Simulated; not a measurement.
# Sb2Rb2Mn2, r2SCAN0: a self-consistent calculation at fixed positions

Program: an electronic-structure code (development build), plane waves with its own PAW datasets. The cell matches entry 1538916 of the Crystallography Open Database, at 1.042 times its volume per atom.

## Input

Lengths are in Å, energies in eV and positions fractional. Keys for the starting density, mixing and convergence are left out.

```yaml
crystal:
  lattice:
    - [4.798862, 0.0, 0.0]
    - [0.0, 4.798862, 0.0]
    - [0.0, 0.0, 8.582368]
  atoms:
    - { symbol: Sb, position: [0.0, 0.5, 0.178], spin: 0.0 }
    - { symbol: Sb, position: [0.5, 0.0, 0.822], spin: 0.0 }
    - { symbol: Rb, position: [0.0, 0.5, 0.646], spin: 0.0 }
    - { symbol: Rb, position: [0.5, 0.0, 0.354], spin: 0.0 }
    - { symbol: Mn, position: [0.0, 0.0, 0.0], spin: 4.5 }
    - { symbol: Mn, position: [0.5, 0.5, 0.0], spin: -4.5 }
kpoints:
  mp_grid: { grid: [4, 4, 2], shift: [0, 0, 0] }
magnetization:
  spin_polarized: true
scf:
  occupations: { method: fermi_dirac }
hamiltonian:
  pseudopotentials: { kind: paw }
  xc: r2scan0
basis:
  ecutwfc: 500
```

## Result

- Free energy: -27363.0750 eV per cell, -4560.5125 eV per atom (its zero depends on the PAW datasets)
- Energy extrapolated to zero smearing: -27363.0750 eV per cell
- Valence electrons: 78
- k-points at the start of the run: 12
- Spin: collinear
- Total spin moment of the cell: about 0.0 μB

Electrons near each atom are the smooth valence density's integral over a sphere (radii in Å: Sb 1.40, Rb 1.40, Mn 1.40). The spheres may overlap, only waves up to 11 Å⁻¹ are summed, and the values aren't ionic charges. The spin moments are the program's own, from other spheres that don't overlap.

| Atom | Electrons | Spin moment, μB |
|---|---|---|
| Sb 1 | 13.27 | 0.00 |
| Sb 2 | 13.27 | 0.00 |
| Rb 3 | 7.47 | 0.00 |
| Rb 4 | 7.47 | 0.00 |
| Mn 5 | 13.82 | 4.57 |
| Mn 6 | 13.82 | -4.57 |

Long-wave Fourier components of the smooth valence density, as its integral over the cell times exp(-iG·r), in electrons:

| h k l | d, Å | Re | Im |
|---|---|---|---|
| 0 0 1 | 8.582 | 31.0 | 0.00 |
| 0 0 2 | 4.291 | 6.91 | 0.00 |
| 0 1 1 | 4.189 | 0.00 | 11.2 |
| 0 1 -1 | 4.189 | 0.00 | -11.2 |
| 1 0 1 | 4.189 | 0.00 | -11.2 |
| 1 0 -1 | 4.189 | 0.00 | 11.2 |
| 1 1 0 | 3.393 | -7.38 | 0.00 |
| 1 -1 0 | 3.393 | -7.38 | 0.00 |
| 0 1 2 | 3.199 | 0.00 | 23.4 |
| 0 1 -2 | 3.199 | 0.00 | -23.4 |
| 1 0 2 | 3.199 | 0.00 | -23.4 |
| 1 0 -2 | 3.199 | 0.00 | 23.4 |
| 1 1 1 | 3.156 | 18.5 | 0.00 |
| 1 1 -1 | 3.156 | 18.5 | 0.00 |

This state isn't known to be the ground state.
